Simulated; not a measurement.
# PdAg3Hg2S4, PBE: a self-consistent calculation at fixed positions

Program: an electronic-structure code (development build), plane waves with its own PAW datasets. The cell is a crystal's, with a point defect. It was generated, and needn't be a real material.

## Input

Lengths are in Å, energies in eV and positions fractional. Keys for the starting density, mixing and convergence are left out.

```yaml
crystal:
  lattice:
    - [3.970668, 0.046697, -0.000806]
    - [0.09254, 8.091225, 0.027013]
    - [-1.90562, -0.001172, 6.049591]
  atoms:
    - { symbol: Pd, position: [0.571944, 0.185827, 0.337705] }
    - { symbol: Ag, position: [0.354626, 0.658108, 0.065601] }
    - { symbol: Ag, position: [0.384398, 0.821882, 0.64742] }
    - { symbol: Ag, position: [0.638816, 0.357165, 0.883249] }
    - { symbol: Hg, position: [0.944438, 0.014859, 0.024216] }
    - { symbol: Hg, position: [0.979194, 0.505643, 0.474359] }
    - { symbol: S, position: [0.177543, 0.37159, 0.244203] }
    - { symbol: S, position: [0.75351, 0.840388, 0.256017] }
    - { symbol: S, position: [0.836518, 0.613294, 0.768965] }
    - { symbol: S, position: [0.151808, 0.141998, 0.73897] }
kpoints:
  mp_grid: { grid: [5, 3, 3], shift: [0.0, 0.0, 0.0] }
magnetization:
  spin_polarized: false
scf:
  occupations: { method: fermi_dirac }
  lower_state_search: "off"
hamiltonian:
  pseudopotentials: { kind: paw }
  xc: pbe
basis:
  ecutwfc: 420
```

## Result

- Free energy: -60977.8744 eV per cell, -6097.7874 eV per atom (its zero depends on the PAW datasets)
- Energy extrapolated to zero smearing: -60977.8135 eV per cell
- Valence electrons: 139
- k-points at the start of the run: 23
- Spin: not polarised

Electrons near each atom are the smooth valence density's integral over a sphere (radii in Å: Pd 1.40, Ag 1.40, Hg 1.40, S 1.32). The spheres may overlap, only waves up to 11 Å⁻¹ are summed, and the values aren't ionic charges.

| Atom | Electrons |
|---|---|
| Pd 1 | 17.32 |
| Ag 2 | 18.24 |
| Ag 3 | 17.97 |
| Ag 4 | 18.06 |
| Hg 5 | 18.67 |
| Hg 6 | 18.95 |
| S 7 | 5.84 |
| S 8 | 5.44 |
| S 9 | 5.62 |
| S 10 | 5.23 |

Long-wave Fourier components of the smooth valence density, as its integral over the cell times exp(-iG·r), in electrons:

| h k l | d, Å | Re | Im |
|---|---|---|---|
| 0 1 0 | 8.089 | -7.98 | 0.43 |
| 0 0 1 | 6.049 | 9.85 | -0.99 |
| 0 1 1 | 4.860 | 0.22 | -2.53 |
| 0 1 -1 | 4.829 | 17.3 | 2.18 |
| 0 2 0 | 4.045 | -0.41 | -1.52 |
| 1 0 0 | 3.786 | -7.47 | 3.28 |
| 1 0 -1 | 3.757 | -4.73 | 6.93 |
| 1 1 0 | 3.461 | 21.9 | -0.37 |
| 1 1 -1 | 3.434 | 18.6 | -2.87 |
| 1 -1 0 | 3.398 | -23.2 | 1.22 |
| 1 -1 -1 | 3.382 | 20.6 | 12.5 |
| 0 2 1 | 3.373 | -16.3 | -6.94 |
| 0 2 -1 | 3.352 | 21.0 | -2.86 |
| 0 0 2 | 3.025 | 14.5 | 2.02 |

This state isn't known to be the ground state.
